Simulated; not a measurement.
# DyRu3B2, r2SCAN: a self-consistent calculation at fixed positions

Program: an electronic-structure code (development build), plane waves with its own PAW datasets. The cell matches entry 1510662 of the Crystallography Open Database, at 0.974 times its volume per atom.

## Input

Lengths are in Å, energies in eV and positions fractional. Keys for the starting density, mixing and convergence are left out.

```yaml
crystal:
  lattice:
    - [5.437682, 0.0, 0.0]
    - [-2.718841, 4.709172, 0.0]
    - [0.0, 0.0, 2.985025]
  atoms:
    - { symbol: Dy, position: [0.0, 0.0, 0.0] }
    - { symbol: Ru, position: [0.5, 0.0, 0.5] }
    - { symbol: Ru, position: [0.5, 0.5, 0.5] }
    - { symbol: Ru, position: [0.0, 0.5, 0.5] }
    - { symbol: B, position: [0.3333, 0.6667, 0.0] }
    - { symbol: B, position: [0.6666, 0.3333, 0.0] }
kpoints:
  mp_grid: { grid: [4, 4, 6], shift: [0.0, 0.0, 0.5] }
magnetization:
  spin_polarized: false
scf:
  occupations: { method: fermi_dirac }
  lower_state_search: standard
hamiltonian:
  pseudopotentials: { kind: paw }
  xc: r2scan
basis:
  ecutwfc: 500
```

## Result

- Free energy: -28601.5635 eV per cell, -4766.9273 eV per atom (its zero depends on the PAW datasets)
- Energy extrapolated to zero smearing: -28601.4133 eV per cell
- Valence electrons: 74
- k-points at the start of the run: 48 (the crystal's symmetry wasn't imposed)
- Spin: not polarised

Electrons near each atom are the smooth valence density's integral over a sphere (radii in Å: Dy 1.40, Ru 1.40, B 1.15). The spheres may overlap, only waves up to 11 Å⁻¹ are summed, and the values aren't ionic charges.

| Atom | Electrons |
|---|---|
| Dy 1 | 17.97 |
| Ru 2 | 15.63 |
| Ru 3 | 15.63 |
| Ru 4 | 15.63 |
| B 5 | 3.25 |
| B 6 | 3.25 |

Long-wave Fourier components of the smooth valence density, as its integral over the cell times exp(-iG·r), in electrons:

| h k l | d, Å | Re | Im |
|---|---|---|---|
| 0 1 0 | 4.709 | 1.03 | 0.00 |
| 1 0 0 | 4.709 | 1.03 | 0.00 |
| 1 -1 0 | 4.709 | 1.03 | 0.00 |
| 0 0 1 | 2.985 | -13.5 | 0.00 |
| 1 1 0 | 2.719 | 5.06 | 0.00 |
| 1 -2 0 | 2.719 | 5.06 | 0.00 |
| 2 -1 0 | 2.719 | 5.06 | 0.00 |
| 0 1 1 | 2.521 | 18.0 | 0.00 |
| 0 1 -1 | 2.521 | 18.0 | 0.00 |
| 1 0 1 | 2.521 | 18.0 | 0.00 |
| 1 0 -1 | 2.521 | 18.0 | 0.00 |
| 1 -1 1 | 2.521 | 18.0 | 0.00 |
| 1 -1 -1 | 2.521 | 18.0 | 0.00 |
| 0 2 0 | 2.355 | 31.4 | 0.00 |

This state isn't known to be the ground state.
